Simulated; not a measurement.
# Pt4Eu4Ge4, PBE: a self-consistent calculation at fixed positions

Program: an electronic-structure code (development build), plane waves with its own PAW datasets. The cell is strained, with displaced atoms. It was generated, and needn't be a real material.

## Input

Lengths are in Å, energies in eV and positions fractional. Keys for the starting density, mixing and convergence are left out.

```yaml
crystal:
  lattice:
    - [6.58374, 0.08105, -0.096253]
    - [0.08105, 6.553224, -0.107225]
    - [-0.096253, -0.107225, 6.483027]
  atoms:
    - { symbol: Pt, position: [0.413139, 0.41923, 0.413514] }
    - { symbol: Pt, position: [0.081724, 0.580722, 0.913976] }
    - { symbol: Pt, position: [0.922593, 0.076806, 0.579164] }
    - { symbol: Pt, position: [0.581319, 0.924564, 0.083185] }
    - { symbol: Eu, position: [0.131145, 0.127232, 0.129399] }
    - { symbol: Eu, position: [0.369093, 0.866162, 0.637428] }
    - { symbol: Eu, position: [0.628278, 0.369724, 0.867524] }
    - { symbol: Eu, position: [0.86324, 0.625881, 0.366729] }
    - { symbol: Ge, position: [0.835319, 0.835917, 0.83273] }
    - { symbol: Ge, position: [0.666059, 0.171191, 0.345013] }
    - { symbol: Ge, position: [0.333198, 0.6582, 0.165959] }
    - { symbol: Ge, position: [0.168798, 0.337153, 0.654942] }
kpoints:
  mp_grid: { grid: [3, 3, 3], shift: [0.0, 0.5, 0.0] }
magnetization:
  spin_polarized: false
scf:
  occupations: { method: fermi_dirac }
  lower_state_search: "off"
hamiltonian:
  pseudopotentials: { kind: paw }
  xc: pbe
basis:
  ecutwfc: 420
```

## Result

- Free energy: -102321.9350 eV per cell, -8526.8279 eV per atom (its zero depends on the PAW datasets)
- Energy extrapolated to zero smearing: -102320.1664 eV per cell
- Valence electrons: 196
- k-points at the start of the run: 14
- Spin: not polarised

Electrons near each atom are the smooth valence density's integral over a sphere (radii in Å: Pt 1.40, Eu 1.40, Ge 1.40). The spheres may overlap, only waves up to 11 Å⁻¹ are summed, and the values aren't ionic charges.

| Atom | Electrons |
|---|---|
| Pt 1 | 17.24 |
| Pt 2 | 17.18 |
| Pt 3 | 17.17 |
| Pt 4 | 17.12 |
| Eu 5 | 14.67 |
| Eu 6 | 14.69 |
| Eu 7 | 14.66 |
| Eu 8 | 14.69 |
| Ge 9 | 13.32 |
| Ge 10 | 13.43 |
| Ge 11 | 13.36 |
| Ge 12 | 13.37 |

Long-wave Fourier components of the smooth valence density, as its integral over the cell times exp(-iG·r), in electrons:

| h k l | d, Å | Re | Im |
|---|---|---|---|
| 1 0 0 | 6.580 | -0.18 | -0.89 |
| 0 1 0 | 6.549 | -0.86 | -0.46 |
| 0 0 1 | 6.478 | -1.14 | 0.11 |
| 1 1 0 | 4.699 | 0.68 | 20.6 |
| 1 0 -1 | 4.685 | -0.68 | -19.5 |
| 0 1 -1 | 4.682 | 2.19 | 19.0 |
| 1 -1 0 | 4.587 | 0.95 | 19.1 |
| 1 0 1 | 4.551 | -0.54 | 19.0 |
| 0 1 1 | 4.533 | -0.80 | 20.9 |
| 1 1 -1 | 3.885 | -13.8 | 3.38 |
| 1 -1 1 | 3.748 | -14.3 | 1.69 |
| 1 -1 -1 | 3.739 | -14.9 | -3.69 |
| 1 1 1 | 3.727 | -14.3 | -3.52 |
| 2 0 0 | 3.290 | 0.48 | 0.18 |

This state isn't known to be the ground state.
